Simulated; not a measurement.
# IYbBi2O4, r2SCAN: a self-consistent calculation at fixed positions

Program: an electronic-structure code (development build), plane waves with its own PAW datasets. The cell is strained, with displaced atoms. It was generated, and needn't be a real material.

## Input

Lengths are in Å, energies in eV and positions fractional. Keys for the starting density, mixing and convergence are left out.

```yaml
crystal:
  lattice:
    - [3.842473, -0.002566, -0.000851]
    - [-0.002566, 3.787083, 0.013285]
    - [-0.002096, 0.032734, 9.439934]
  atoms:
    - { symbol: I, position: [0.020413, 0.024164, 0.506551] }
    - { symbol: Yb, position: [0.99637, 0.96287, 0.997537] }
    - { symbol: Bi, position: [0.510371, 0.515865, 0.747683] }
    - { symbol: Bi, position: [0.531771, 0.499761, 0.252951] }
    - { symbol: O, position: [0.514334, 0.000807, 0.866877] }
    - { symbol: O, position: [0.983203, 0.49287, 0.862226] }
    - { symbol: O, position: [0.483945, 0.996875, 0.132537] }
    - { symbol: O, position: [0.973627, 0.513182, 0.143375] }
kpoints:
  mp_grid: { grid: [5, 5, 2], shift: [0.5, 0.0, 0.0] }
magnetization:
  spin_polarized: false
scf:
  occupations: { method: cold, width: 0.0302 }
  lower_state_search: standard
hamiltonian:
  pseudopotentials: { kind: paw }
  xc: r2scan
basis:
  ecutwfc: 500
```

## Result

- Free energy: -48434.1669 eV per cell, -6054.2709 eV per atom (its zero depends on the PAW datasets)
- Energy extrapolated to zero smearing: -48434.1670 eV per cell
- Valence electrons: 95
- k-points at the start of the run: 26
- Spin: not polarised

Electrons near each atom are the smooth valence density's integral over a sphere (radii in Å: I 1.40, Yb 1.40, Bi 1.40, O 0.95). The spheres may overlap, only waves up to 11 Å⁻¹ are summed, and the values aren't ionic charges.

| Atom | Electrons |
|---|---|
| I 1 | 15.17 |
| Yb 2 | 22.22 |
| Bi 3 | 12.82 |
| Bi 4 | 12.89 |
| O 5 | 5.77 |
| O 6 | 5.79 |
| O 7 | 5.75 |
| O 8 | 5.82 |

Long-wave Fourier components of the smooth valence density, as its integral over the cell times exp(-iG·r), in electrons:

| h k l | d, Å | Re | Im |
|---|---|---|---|
| 0 0 1 | 9.440 | 21.6 | 0.89 |
| 0 0 2 | 4.720 | 8.23 | -0.34 |
| 1 0 0 | 3.842 | 11.4 | 2.71 |
| 0 1 0 | 3.787 | 10.7 | 3.63 |
| 1 0 -1 | 3.559 | 5.71 | 2.19 |
| 1 0 1 | 3.558 | 7.29 | 3.18 |
| 0 1 1 | 3.523 | 6.50 | 6.91 |
| 0 1 -1 | 3.506 | 7.14 | 5.09 |
| 0 0 3 | 3.147 | -8.48 | 2.48 |
| 1 0 -2 | 2.981 | 41.6 | -2.83 |
| 1 0 2 | 2.979 | 40.1 | -3.42 |
| 0 1 2 | 2.964 | 42.5 | 0.96 |
| 0 1 -2 | 2.944 | 41.3 | 1.90 |
| 1 -1 0 | 2.699 | 21.2 | -5.40 |

This state isn't known to be the ground state.
